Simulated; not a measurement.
# H3SrNi, BLYP: a self-consistent calculation at fixed positions

Program: an electronic-structure code (development build), plane waves with its own PAW datasets. The cell is a known structure type with other elements put in, then strained and with its atoms displaced. It was generated, and needn't be a real material.

## Input

Lengths are in Å, energies in eV and positions fractional. Keys for the starting density, mixing and convergence are left out.

```yaml
crystal:
  lattice:
    - [3.59789, -0.009671, 0.045111]
    - [-0.009671, 3.595385, 0.008946]
    - [0.045111, 0.008946, 3.863597]
  atoms:
    - { symbol: H, position: [0.48981, 0.006293, 0.004846] }
    - { symbol: H, position: [0.990356, 0.495464, 0.006208] }
    - { symbol: H, position: [0.007505, 0.003648, 0.50444] }
    - { symbol: Sr, position: [0.503778, 0.496632, 0.496744] }
    - { symbol: Ni, position: [0.00137, 0.998326, 0.99984] }
kpoints:
  mp_grid: { grid: [5, 5, 5], shift: [0.0, 0.0, 0.0] }
magnetization:
  spin_polarized: false
scf:
  occupations: { method: fermi_dirac, width: 0.0182 }
  lower_state_search: "off"
hamiltonian:
  pseudopotentials: { kind: paw }
  xc: blyp
basis:
  ecutwfc: 420
```

## Result

- Free energy: -9454.4309 eV per cell, -1890.8862 eV per atom (its zero depends on the PAW datasets)
- Energy extrapolated to zero smearing: -9454.4298 eV per cell
- Valence electrons: 31
- k-points at the start of the run: 63
- Spin: not polarised

Electrons near each atom are the smooth valence density's integral over a sphere (radii in Å: H 0.66, Sr 1.40, Ni 1.38). The spheres may overlap, only waves up to 11 Å⁻¹ are summed, and the values aren't ionic charges.

| Atom | Electrons |
|---|---|
| H 1 | 0.69 |
| H 2 | 0.69 |
| H 3 | 0.68 |
| Sr 4 | 8.18 |
| Ni 5 | 17.76 |

Long-wave Fourier components of the smooth valence density, as its integral over the cell times exp(-iG·r), in electrons:

| h k l | d, Å | Re | Im |
|---|---|---|---|
| 0 0 1 | 3.863 | 9.93 | -0.14 |
| 1 0 0 | 3.597 | 9.95 | -0.04 |
| 0 1 0 | 3.595 | 9.95 | -0.04 |
| 1 0 1 | 2.665 | 16.1 | -0.07 |
| 0 1 1 | 2.638 | 16.0 | 0.31 |
| 0 1 -1 | 2.625 | 15.9 | 0.07 |
| 1 0 -1 | 2.601 | 15.8 | -0.28 |
| 1 -1 0 | 2.550 | 15.6 | -0.51 |
| 1 1 0 | 2.536 | 15.6 | -0.11 |
| 1 -1 1 | 2.142 | 6.77 | -0.14 |
| 1 1 1 | 2.140 | 6.77 | 0.01 |
| 1 -1 -1 | 2.115 | 6.77 | -0.16 |
| 1 1 -1 | 2.100 | 6.76 | -0.01 |
| 0 0 2 | 1.931 | 13.5 | 0.02 |

This state isn't known to be the ground state.
